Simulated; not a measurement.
# SeBi2O2, r2SCAN: a self-consistent calculation at fixed positions

Program: an electronic-structure code (development build), plane waves with its own PAW datasets. The cell is strained, with displaced atoms. It was generated, and needn't be a real material.

## Input

Lengths are in Å, energies in eV and positions fractional. Keys for the starting density, mixing and convergence are left out.

```yaml
crystal:
  lattice:
    - [0.031348, 3.836938, -0.038185]
    - [3.843461, 0.031348, 0.096022]
    - [1.786708, 1.99407, -5.991271]
  atoms:
    - { symbol: Se, position: [0.999785, 0.99729, 0.996549] }
    - { symbol: Bi, position: [0.348248, 0.35996, 0.287363] }
    - { symbol: Bi, position: [0.645865, 0.639139, 0.706986] }
    - { symbol: O, position: [0.505963, 0.009954, 0.995929] }
    - { symbol: O, position: [0.000823, 0.498602, 0.003554] }
kpoints:
  mp_grid: { grid: [5, 5, 3], shift: [0.5, 0.5, 0.0] }
magnetization:
  spin_polarized: false
scf:
  occupations: { method: gaussian, width: 0.0179 }
  lower_state_search: "off"
hamiltonian:
  pseudopotentials: { kind: paw }
  xc: r2scan
basis:
  ecutwfc: 500
```

## Result

- Free energy: -31430.5454 eV per cell, -6286.1091 eV per atom (its zero depends on the PAW datasets)
- Energy extrapolated to zero smearing: -31430.5449 eV per cell
- Valence electrons: 58
- k-points at the start of the run: 38
- Spin: not polarised

Electrons near each atom are the smooth valence density's integral over a sphere (radii in Å: Se 1.40, Bi 1.40, O 0.95). The spheres may overlap, only waves up to 11 Å⁻¹ are summed, and the values aren't ionic charges.

| Atom | Electrons |
|---|---|
| Se 1 | 15.88 |
| Bi 2 | 12.65 |
| Bi 3 | 12.65 |
| O 4 | 5.79 |
| O 5 | 5.79 |

Long-wave Fourier components of the smooth valence density, as the integral over the cell of the density times exp(-iG·r), in electrons:

| h k l | d, Å | Re | Im |
|---|---|---|---|
| 0 0 1 | 6.014 | 19.0 | 0.22 |
| 0 1 0 | 3.712 | 0.00 | -0.18 |
| 1 0 1 | 3.676 | 0.21 | -0.24 |
| 1 0 0 | 3.633 | 0.94 | -0.04 |
| 0 1 1 | 3.606 | 1.12 | 0.12 |
| 0 0 2 | 3.007 | 5.72 | 0.00 |
| 0 1 -1 | 2.845 | 23.7 | -0.76 |
| 1 0 2 | 2.800 | 23.4 | 0.90 |
| 1 0 -1 | 2.744 | 23.2 | 0.14 |
| 1 1 1 | 2.737 | 16.0 | 1.34 |
| 0 1 2 | 2.706 | 22.9 | 1.19 |
| 1 -1 0 | 2.691 | 15.6 | 0.00 |
| 1 1 0 | 2.511 | -1.18 | 0.47 |
| 1 -1 1 | 2.503 | -0.59 | -0.09 |

This state isn't known to be the ground state.
